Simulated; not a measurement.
# TaF4, PBE: a self-consistent calculation at fixed positions

Program: an electronic-structure code (development build), plane waves with its own PAW datasets. The cell is a known structure type with other elements put in, at an estimated volume. It was generated, and needn't be a real material.

## Input

Lengths are in Å, energies in eV and positions fractional. Keys for the starting density, mixing and convergence are left out.

```yaml
crystal:
  lattice:
    - [0.0, 4.117662, 0.0]
    - [4.117662, 0.0, 0.0]
    - [2.058831, 2.058831, -4.097465]
  atoms:
    - { symbol: Ta, position: [0.0, 0.0, 0.0] }
    - { symbol: F, position: [0.5, 0.0, 0.0] }
    - { symbol: F, position: [0.0, 0.5, 0.0] }
    - { symbol: F, position: [0.2277, 0.2277, 0.5446] }
    - { symbol: F, position: [0.7723, 0.7723, 0.4554] }
kpoints:
  mp_grid: { grid: [5, 5, 5], shift: [0.0, 0.0, 0.0] }
magnetization:
  spin_polarized: false
scf:
  occupations: { method: fermi_dirac, width: 0.0105 }
  lower_state_search: "off"
hamiltonian:
  pseudopotentials: { kind: paw }
  xc: pbe
basis:
  ecutwfc: 420
```

## Result

- Free energy: -13169.1050 eV per cell, -2633.8210 eV per atom (its zero depends on the PAW datasets)
- Energy extrapolated to zero smearing: -13169.1044 eV per cell
- Valence electrons: 41
- k-points at the start of the run: 18
- Spin: not polarised

Electrons near each atom are the smooth valence density's integral over a sphere (radii in Å: Ta 1.40, F 0.96). The spheres may overlap, only waves up to 11 Å⁻¹ are summed, and the values aren't ionic charges.

| Atom | Electrons |
|---|---|
| Ta 1 | 11.76 |
| F 2 | 6.76 |
| F 3 | 6.76 |
| F 4 | 6.75 |
| F 5 | 6.75 |

Long-wave Fourier components of the smooth valence density, as its integral over the cell times exp(-iG·r), in electrons:

| h k l | d, Å | Re | Im |
|---|---|---|---|
| 0 0 1 | 4.098 | 8.87 | 0.00 |
| 0 1 0 | 3.679 | 9.42 | 0.00 |
| 0 1 1 | 3.679 | 9.42 | 0.00 |
| 1 0 0 | 3.679 | 9.42 | 0.00 |
| 1 0 1 | 3.679 | 9.42 | 0.00 |
| 1 1 1 | 2.912 | 6.25 | 0.00 |
| 1 -1 0 | 2.912 | 6.25 | 0.00 |
| 1 1 0 | 2.373 | -13.5 | 0.00 |
| 1 1 2 | 2.373 | -13.5 | 0.00 |
| 1 -1 1 | 2.373 | -13.5 | 0.00 |
| 1 -1 -1 | 2.373 | -13.5 | 0.00 |
| 0 1 2 | 2.276 | 0.77 | 0.00 |
| 0 1 -1 | 2.276 | 0.77 | 0.00 |
| 1 0 2 | 2.276 | 0.77 | 0.00 |

This state isn't known to be the ground state.
